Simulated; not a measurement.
# Hf3GeO8, r2SCAN: a self-consistent calculation at fixed positions

Program: an electronic-structure code (development build), plane waves with its own PAW datasets. The cell is a known structure type with other elements put in, at an estimated volume. It was generated, and needn't be a real material.

## Input

Lengths are in Å, energies in eV and positions fractional. Keys for the starting density, mixing and convergence are left out.

```yaml
crystal:
  lattice:
    - [0.0, 5.167496, 0.0]
    - [5.167496, 0.0, 0.0]
    - [2.583748, 2.583748, -5.395671]
  atoms:
    - { symbol: Hf, position: [0.5, 0.5, 0.0] }
    - { symbol: Hf, position: [0.75, 0.25, 0.5] }
    - { symbol: Hf, position: [0.25, 0.75, 0.5] }
    - { symbol: Ge, position: [0.0, 0.0, 0.0] }
    - { symbol: O, position: [0.5414, 0.5414, 0.318] }
    - { symbol: O, position: [0.4586, 0.8594, 0.682] }
    - { symbol: O, position: [0.1406, 0.1406, 0.318] }
    - { symbol: O, position: [0.8594, 0.4586, 0.682] }
    - { symbol: O, position: [0.3074, 0.3074, 0.8192] }
    - { symbol: O, position: [0.6926, 0.1266, 0.1808] }
    - { symbol: O, position: [0.8734, 0.8734, 0.8192] }
    - { symbol: O, position: [0.1266, 0.6926, 0.1808] }
kpoints:
  mp_grid: { grid: [4, 4, 4], shift: [0.0, 0.0, 0.0] }
magnetization:
  spin_polarized: false
scf:
  occupations: { method: cold, width: 0.1291 }
  lower_state_search: "off"
hamiltonian:
  pseudopotentials: { kind: paw }
  xc: r2scan
basis:
  ecutwfc: 500
```

## Result

- Free energy: -56068.4057 eV per cell, -4672.3671 eV per atom (its zero depends on the PAW datasets)
- Energy extrapolated to zero smearing: -56068.4057 eV per cell
- Valence electrons: 140
- k-points at the start of the run: 13
- Spin: not polarised

Electrons near each atom are the smooth valence density's integral over a sphere (radii in Å: Hf 1.40, Ge 1.40, O 0.95). The spheres may overlap, only waves up to 11 Å⁻¹ are summed, and the values aren't ionic charges.

| Atom | Electrons |
|---|---|
| Hf 1 | 23.75 |
| Hf 2 | 23.95 |
| Hf 3 | 23.95 |
| Ge 4 | 13.85 |
| O 5 | 5.80 |
| O 6 | 5.80 |
| O 7 | 5.80 |
| O 8 | 5.80 |
| O 9 | 5.73 |
| O 10 | 5.73 |
| O 11 | 5.73 |
| O 12 | 5.73 |

Long-wave Fourier components of the smooth valence density, as its integral over the cell times exp(-iG·r), in electrons:

| h k l | d, Å | Re | Im |
|---|---|---|---|
| 0 0 1 | 5.396 | -10.2 | 0.00 |
| 0 1 0 | 4.661 | -9.67 | 0.00 |
| 0 1 1 | 4.661 | -9.67 | 0.00 |
| 1 0 0 | 4.661 | -9.67 | 0.00 |
| 1 0 1 | 4.661 | -9.67 | 0.00 |
| 1 1 1 | 3.654 | -6.11 | 0.00 |
| 1 -1 0 | 3.654 | -6.11 | 0.00 |
| 1 1 0 | 3.026 | 61.2 | 0.66 |
| 1 1 2 | 3.026 | 61.2 | -0.66 |
| 1 -1 1 | 3.026 | 61.2 | 0.66 |
| 1 -1 -1 | 3.026 | 61.2 | -0.66 |
| 0 1 2 | 2.952 | -2.72 | 0.00 |
| 0 1 -1 | 2.952 | -2.72 | 0.00 |
| 1 0 2 | 2.952 | -2.72 | 0.00 |

This state isn't known to be the ground state.
